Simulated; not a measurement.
# La2Hg2As2, HSE06: a self-consistent calculation at fixed positions

Program: an electronic-structure code (development build), plane waves with its own PAW datasets. The cell is a known structure type with other elements put in, at an estimated volume. It was generated, and needn't be a real material.

## Input

Lengths are in Å, energies in eV and positions fractional. Keys for the starting density, mixing and convergence are left out.

```yaml
crystal:
  lattice:
    - [4.305688, 0.0, 0.0]
    - [0.0, 4.305688, 0.0]
    - [0.0, 0.0, 8.776261]
  atoms:
    - { symbol: La, position: [0.0, 0.5, 0.295] }
    - { symbol: La, position: [0.5, 0.0, 0.705] }
    - { symbol: Hg, position: [0.0, 0.0, 0.0] }
    - { symbol: Hg, position: [0.5, 0.5, 0.0] }
    - { symbol: As, position: [0.0, 0.5, 0.641] }
    - { symbol: As, position: [0.5, 0.0, 0.359] }
kpoints:
  mp_grid: { grid: [3, 3, 1], shift: [0, 0, 0] }
magnetization:
  spin_polarized: false
scf:
  occupations: { method: methfessel_paxton, width: 0.0146 }
hamiltonian:
  pseudopotentials: { kind: paw }
  xc: hse06
basis:
  ecutwfc: 420
```

## Result

The hybrid ran on the mesh above. Its free energy and density were then corrected to a 4×4×2 mesh, by adding the change that a PBE run showed between the two meshes.

- Free energy: -49862.6304 eV per cell, -8310.4384 eV per atom (its zero depends on the PAW datasets)
- Valence electrons: 92
- k-points at the start of the run: 3
- Spin: not polarised

Electrons near each atom are the smooth valence density's integral over a sphere (radii in Å: La 1.40, Hg 1.40, As 1.40). The spheres may overlap, only waves up to 11 Å⁻¹ are summed, and the values aren't ionic charges.

| Atom | Electrons |
|---|---|
| La 1 | 8.15 |
| La 2 | 8.15 |
| Hg 3 | 18.60 |
| Hg 4 | 18.60 |
| As 5 | 14.06 |
| As 6 | 14.06 |

Long-wave Fourier components of the smooth valence density, as its integral over the cell times exp(-iG·r), in electrons:

| h k l | d, Å | Re | Im |
|---|---|---|---|
| 0 0 1 | 8.776 | 14.1 | 0.00 |
| 0 0 2 | 4.388 | 15.7 | 0.00 |
| 0 1 1 | 3.865 | 0.00 | -7.33 |
| 0 1 -1 | 3.865 | 0.00 | 7.33 |
| 1 0 1 | 3.865 | 0.00 | 7.33 |
| 1 0 -1 | 3.865 | 0.00 | -7.33 |
| 0 1 2 | 3.073 | 0.00 | 15.6 |
| 0 1 -2 | 3.073 | 0.00 | -15.6 |
| 1 0 2 | 3.073 | 0.00 | -15.6 |
| 1 0 -2 | 3.073 | 0.00 | 15.6 |
| 1 1 0 | 3.045 | -3.13 | 0.00 |
| 1 -1 0 | 3.045 | -3.13 | 0.00 |
| 0 0 3 | 2.925 | 47.8 | 0.00 |
| 1 1 1 | 2.876 | 38.5 | 0.00 |

This state isn't known to be the ground state.
